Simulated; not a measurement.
# Bi4Pd2As8, LDA: a self-consistent calculation at fixed positions

Program: an electronic-structure code (development build), plane waves with its own PAW datasets. The cell is a known structure type with other elements put in, then strained and with its atoms displaced. It was generated, and needn't be a real material.

## Input

Lengths are in Å, energies in eV and positions fractional. Keys for the starting density, mixing and convergence are left out.

```yaml
crystal:
  lattice:
    - [0.103656, 0.014534, 6.630334]
    - [5.005343, -4.859558, 3.380195]
    - [4.777171, 4.735043, -3.228929]
  atoms:
    - { symbol: Bi, position: [0.344322, 0.855521, 0.520918] }
    - { symbol: Bi, position: [0.196297, 0.478764, 0.825715] }
    - { symbol: Bi, position: [0.649955, 0.158028, 0.492977] }
    - { symbol: Bi, position: [0.852266, 0.47535, 0.165543] }
    - { symbol: Pd, position: [0.178099, 0.987189, 0.970237] }
    - { symbol: Pd, position: [0.688615, 0.989333, 0.999319] }
    - { symbol: As, position: [0.247178, 0.111278, 0.294892] }
    - { symbol: As, position: [0.388554, 0.669915, 0.132145] }
    - { symbol: As, position: [0.045776, 0.900404, 0.670664] }
    - { symbol: As, position: [0.938656, 0.295296, 0.8676] }
    - { symbol: As, position: [0.744259, 0.696471, 0.889367] }
    - { symbol: As, position: [0.877589, 0.877107, 0.311599] }
    - { symbol: As, position: [0.535524, 0.300463, 0.104175] }
    - { symbol: As, position: [0.426473, 0.131018, 0.696021] }
kpoints:
  mp_grid: { grid: [4, 3, 3], shift: [0.0, 0.0, 0.0] }
magnetization:
  spin_polarized: false
scf:
  occupations: { method: methfessel_paxton, width: 0.0128 }
  lower_state_search: "off"
hamiltonian:
  pseudopotentials: { kind: paw }
  xc: lda
basis:
  ecutwfc: 420
```

## Result

- Free energy: -100211.4140 eV per cell, -7157.9581 eV per atom (its zero depends on the PAW datasets)
- Energy extrapolated to zero smearing: -100211.4141 eV per cell
- Valence electrons: 216
- k-points at the start of the run: 19
- Spin: not polarised

Electrons near each atom are the smooth valence density's integral over a sphere (radii in Å: Bi 1.40, Pd 1.40, As 1.40). The spheres may overlap, only waves up to 11 Å⁻¹ are summed, and the values aren't ionic charges.

| Atom | Electrons |
|---|---|
| Bi 1 | 13.18 |
| Bi 2 | 13.11 |
| Bi 3 | 13.19 |
| Bi 4 | 13.06 |
| Pd 5 | 17.89 |
| Pd 6 | 17.98 |
| As 7 | 14.36 |
| As 8 | 14.16 |
| As 9 | 14.76 |
| As 10 | 14.34 |
| As 11 | 14.38 |
| As 12 | 14.41 |
| As 13 | 14.48 |
| As 14 | 14.55 |

Long-wave Fourier components of the smooth valence density, as its integral over the cell times exp(-iG·r), in electrons:

| h k l | d, Å | Re | Im |
|---|---|---|---|
| 0 1 0 | 6.942 | 43.7 | -4.44 |
| 0 0 1 | 6.766 | 39.0 | 4.13 |
| 1 1 0 | 5.567 | -1.69 | 1.12 |
| 1 0 0 | 5.468 | -2.28 | -2.60 |
| 1 1 -1 | 5.443 | -2.90 | -0.62 |
| 1 0 -1 | 5.408 | -5.54 | 1.50 |
| 0 1 1 | 4.888 | -18.0 | 2.89 |
| 0 1 -1 | 4.803 | -23.4 | -5.48 |
| 1 2 0 | 3.712 | 13.4 | 22.8 |
| 1 1 1 | 3.664 | -7.30 | -20.1 |
| 1 2 -1 | 3.656 | -17.6 | -28.6 |
| 1 -1 -1 | 3.624 | 14.1 | 22.2 |
| 1 -1 0 | 3.624 | -1.88 | -21.2 |
| 1 0 1 | 3.618 | 10.7 | 23.6 |

This state isn't known to be the ground state.
